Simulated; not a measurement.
# F10Ag2Si2, a composed functional: a self-consistent calculation at fixed positions

Program: an electronic-structure code (development build), plane waves with its own PAW datasets. The cell is a slab in vacuum. It was generated, and needn't be a real material.

## Input

Lengths are in Å, energies in eV and positions fractional. Keys for the starting density, mixing and convergence are left out.

```yaml
crystal:
  lattice:
    - [6.900735, 0.0, 0.0]
    - [-0.011318, 4.157074, 0.0]
    - [0.0, 0.0, 15.980595]
  atoms:
    - { symbol: F, position: [0.588282, 0.187732, 0.353987] }
    - { symbol: F, position: [0.316825, 0.195418, 0.175395] }
    - { symbol: F, position: [0.908974, 0.203106, 0.295638] }
    - { symbol: F, position: [0.181845, 0.197229, 0.03979] }
    - { symbol: F, position: [0.41107, 0.798454, 0.082884] }
    - { symbol: F, position: [0.690636, 0.796047, 0.255099] }
    - { symbol: F, position: [0.088872, 0.800462, 0.136119] }
    - { symbol: F, position: [0.811843, 0.79836, 0.392992] }
    - { symbol: F, position: [0.250459, 0.68827, 0.323952] }
    - { symbol: F, position: [0.748364, 0.305992, 0.109808] }
    - { symbol: Ag, position: [0.247599, 0.184907, 0.327309] }
    - { symbol: Ag, position: [0.747292, 0.805734, 0.105485] }
    - { symbol: Si, position: [0.747964, 0.998451, 0.323784] }
    - { symbol: Si, position: [0.246165, 0.999917, 0.110708] }
kpoints:
  mp_grid: { grid: [3, 4, 1], shift: [0.0, 0.5, 0.0] }
magnetization:
  spin_polarized: false
scf:
  occupations: { method: fermi_dirac }
  lower_state_search: "off"
hamiltonian:
  pseudopotentials: { kind: paw }
  xc: { exchange: rpbe, correlation: lyp }
basis:
  ecutwfc: 420
```

## Result

- Free energy: -24587.0514 eV per cell, -1756.2180 eV per atom (its zero depends on the PAW datasets)
- Energy extrapolated to zero smearing: -24587.0514 eV per cell
- Valence electrons: 116
- k-points at the start of the run: 6
- Spin: not polarised

Electrons near each atom are the smooth valence density's integral over a sphere (radii in Å: F 0.96, Ag 1.40, Si 1.40). The spheres may overlap, only waves up to 11 Å⁻¹ are summed, and the values aren't ionic charges.

| Atom | Electrons |
|---|---|
| F 1 | 6.93 |
| F 2 | 6.96 |
| F 3 | 6.91 |
| F 4 | 6.89 |
| F 5 | 6.90 |
| F 6 | 6.93 |
| F 7 | 6.94 |
| F 8 | 6.90 |
| F 9 | 6.71 |
| F 10 | 6.71 |
| Ag 11 | 18.05 |
| Ag 12 | 18.06 |
| Si 13 | 12.10 |
| Si 14 | 12.30 |

Long-wave Fourier components of the smooth valence density, as its integral over the cell times exp(-iG·r), in electrons:

| h k l | d, Å | Re | Im |
|---|---|---|---|
| 0 0 1 | 15.981 | 18.1 | -84.4 |
| 0 0 2 | 7.990 | -18.0 | -8.36 |
| 1 0 0 | 6.901 | 0.02 | 0.29 |
| 1 0 1 | 6.335 | -0.85 | 4.63 |
| 1 0 -1 | 6.335 | 0.62 | 4.12 |
| 0 0 3 | 5.327 | 21.5 | -30.4 |
| 1 0 2 | 5.223 | 11.7 | 5.68 |
| 1 0 -2 | 5.223 | -11.7 | 4.70 |
| 1 0 3 | 4.217 | 11.0 | -13.6 |
| 1 0 -3 | 4.217 | -10.8 | -16.7 |
| 0 1 0 | 4.157 | 25.7 | 0.58 |
| 0 1 1 | 4.023 | 1.59 | -7.28 |
| 0 1 -1 | 4.023 | 5.38 | 29.8 |
| 0 0 4 | 3.995 | -37.6 | -40.9 |

This state isn't known to be the ground state.
